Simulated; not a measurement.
# Rh8Tb4Si8, a composed functional: a self-consistent calculation at fixed positions

Program: an electronic-structure code (development build), plane waves with its own PAW datasets. The cell is disordered. It was generated, and needn't be a real material.

## Input

Lengths are in Å, energies in eV and positions fractional. Keys for the starting density, mixing and convergence are left out.

```yaml
crystal:
  lattice:
    - [7.040622, -0.294462, -1.24549]
    - [0.170245, 8.073324, 0.468722]
    - [-0.109334, 1.253404, 6.252268]
  atoms:
    - { symbol: Rh, position: [0.718532, 0.527127, 0.726857] }
    - { symbol: Rh, position: [0.365756, 0.535182, 0.868321] }
    - { symbol: Rh, position: [0.884213, 0.852728, 0.019384] }
    - { symbol: Rh, position: [0.522074, 0.796368, 0.672866] }
    - { symbol: Rh, position: [0.846938, 0.349625, 0.420149] }
    - { symbol: Rh, position: [0.682429, 0.647818, 0.262679] }
    - { symbol: Rh, position: [0.062638, 0.570237, 0.565569] }
    - { symbol: Rh, position: [0.396426, 0.39047, 0.257368] }
    - { symbol: Tb, position: [0.003274, 0.040898, 0.352733] }
    - { symbol: Tb, position: [0.57842, 0.075697, 0.33356] }
    - { symbol: Tb, position: [0.238165, 0.2352, 0.681362] }
    - { symbol: Tb, position: [0.286366, 0.753425, 0.137493] }
    - { symbol: Si, position: [0.401987, 0.534659, 0.522522] }
    - { symbol: Si, position: [0.237684, 0.085524, 0.089611] }
    - { symbol: Si, position: [0.545133, 0.005963, 0.881572] }
    - { symbol: Si, position: [0.593687, 0.279673, 0.617526] }
    - { symbol: Si, position: [0.016081, 0.568339, 0.946926] }
    - { symbol: Si, position: [0.088651, 0.807249, 0.725789] }
    - { symbol: Si, position: [0.845257, 0.103796, 0.720702] }
    - { symbol: Si, position: [0.861598, 0.331494, 0.058626] }
kpoints:
  mp_grid: { grid: [3, 3, 3], shift: [0.5, 0.5, 0.0] }
magnetization:
  spin_polarized: false
scf:
  occupations: { method: fermi_dirac, width: 0.0657 }
  lower_state_search: "off"
hamiltonian:
  pseudopotentials: { kind: paw }
  xc: { exchange: { b88: 0.71, pbe: 0.29 }, correlation: lda }
basis:
  ecutwfc: 420
```

## Result

- Free energy: -97078.3334 eV per cell, -4853.9167 eV per atom (its zero depends on the PAW datasets)
- Energy extrapolated to zero smearing: -97077.9959 eV per cell
- Valence electrons: 244
- k-points at the start of the run: 14
- Spin: not polarised

Electrons near each atom are the smooth valence density's integral over a sphere (radii in Å: Rh 1.40, Tb 1.40, Si 1.40). The spheres may overlap, only waves up to 11 Å⁻¹ are summed, and the values aren't ionic charges.

| Atom | Electrons |
|---|---|
| Rh 1 | 16.65 |
| Rh 2 | 16.59 |
| Rh 3 | 16.35 |
| Rh 4 | 16.36 |
| Rh 5 | 16.64 |
| Rh 6 | 16.14 |
| Rh 7 | 16.47 |
| Rh 8 | 16.53 |
| Tb 9 | 17.24 |
| Tb 10 | 17.16 |
| Tb 11 | 17.22 |
| Tb 12 | 17.23 |
| Si 13 | 4.27 |
| Si 14 | 3.55 |
| Si 15 | 3.49 |
| Si 16 | 4.21 |
| Si 17 | 3.94 |
| Si 18 | 3.70 |
| Si 19 | 3.77 |
| Si 20 | 3.67 |

Long-wave Fourier components of the smooth valence density, as its integral over the cell times exp(-iG·r), in electrons:

| h k l | d, Å | Re | Im |
|---|---|---|---|
| 0 1 0 | 7.825 | -26.4 | 13.4 |
| 1 0 0 | 7.016 | -11.6 | 2.41 |
| 0 0 1 | 6.053 | -23.2 | -10.2 |
| 0 1 1 | 5.505 | 0.49 | 8.97 |
| 1 1 0 | 5.277 | 6.20 | -1.45 |
| 1 -1 0 | 5.173 | 17.7 | 10.5 |
| 1 0 -1 | 5.099 | -18.6 | -11.8 |
| 1 -1 -1 | 4.720 | 25.0 | -2.94 |
| 0 1 -1 | 4.293 | 10.8 | 52.6 |
| 1 0 1 | 4.198 | 4.09 | -14.0 |
| 1 1 1 | 4.025 | 28.9 | -3.91 |
| 1 1 -1 | 3.932 | 5.20 | 41.3 |
| 0 2 0 | 3.912 | 7.06 | -10.2 |
| 0 2 1 | 3.743 | -6.80 | 13.6 |

This state isn't known to be the ground state.
